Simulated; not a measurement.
# RbLa6, PBE: a self-consistent calculation at fixed positions

Program: an electronic-structure code (development build), plane waves with its own PAW datasets. The cell is a crystal's, with a point defect. It was generated, and needn't be a real material.

## Input

Lengths are in Å, energies in eV and positions fractional. Keys for the starting density, mixing and convergence are left out.

```yaml
crystal:
  lattice:
    - [6.447162, 0.00179, 0.006083]
    - [0.00179, 6.470755, 0.001922]
    - [0.006083, 0.001922, 6.441964]
  atoms:
    - { symbol: Rb, position: [0.495102, 0.489142, 0.502393] }
    - { symbol: La, position: [0.242719, 0.018217, 0.49343] }
    - { symbol: La, position: [0.483341, 0.74965, 0.994907] }
    - { symbol: La, position: [0.741685, 0.997559, 0.483724] }
    - { symbol: La, position: [0.500259, 0.260257, 0.027401] }
    - { symbol: La, position: [0.009616, 0.490824, 0.756193] }
    - { symbol: La, position: [0.992995, 0.506733, 0.252843] }
kpoints:
  mp_grid: { grid: [3, 3, 3], shift: [0.5, 0.5, 0.0] }
magnetization:
  spin_polarized: false
scf:
  occupations: { method: fermi_dirac }
  lower_state_search: "off"
hamiltonian:
  pseudopotentials: { kind: paw }
  xc: pbe
basis:
  ecutwfc: 420
```

## Result

- Free energy: -40763.6439 eV per cell, -5823.3777 eV per atom (its zero depends on the PAW datasets)
- Energy extrapolated to zero smearing: -40763.4292 eV per cell
- Valence electrons: 75
- k-points at the start of the run: 14
- Spin: not polarised

Electrons near each atom are the smooth valence density's integral over a sphere (radii in Å: Rb 1.40, La 1.40). The spheres may overlap, only waves up to 11 Å⁻¹ are summed, and the values aren't ionic charges.

| Atom | Electrons |
|---|---|
| Rb 1 | 7.60 |
| La 2 | 8.32 |
| La 3 | 8.31 |
| La 4 | 8.31 |
| La 5 | 8.33 |
| La 6 | 8.31 |
| La 7 | 8.32 |

Long-wave Fourier components of the smooth valence density, as its integral over the cell times exp(-iG·r), in electrons:

| h k l | d, Å | Re | Im |
|---|---|---|---|
| 0 1 0 | 6.471 | -7.92 | -1.49 |
| 1 0 0 | 6.447 | -7.34 | -1.26 |
| 0 0 1 | 6.442 | -7.20 | -2.35 |
| 1 1 0 | 4.568 | -7.28 | 0.65 |
| 0 1 1 | 4.567 | -8.79 | 0.20 |
| 1 -1 0 | 4.566 | -6.86 | 0.04 |
| 0 1 -1 | 4.564 | -7.33 | 2.15 |
| 1 0 1 | 4.561 | -6.03 | 0.38 |
| 1 0 -1 | 4.553 | -8.31 | -1.36 |
| 1 1 1 | 3.730 | -2.09 | -0.42 |
| 1 -1 1 | 3.727 | -7.90 | 0.28 |
| 1 -1 -1 | 3.724 | -4.15 | 0.22 |
| 1 1 -1 | 3.723 | -4.86 | -0.63 |
| 0 2 0 | 3.235 | 13.7 | 0.38 |

This state isn't known to be the ground state.
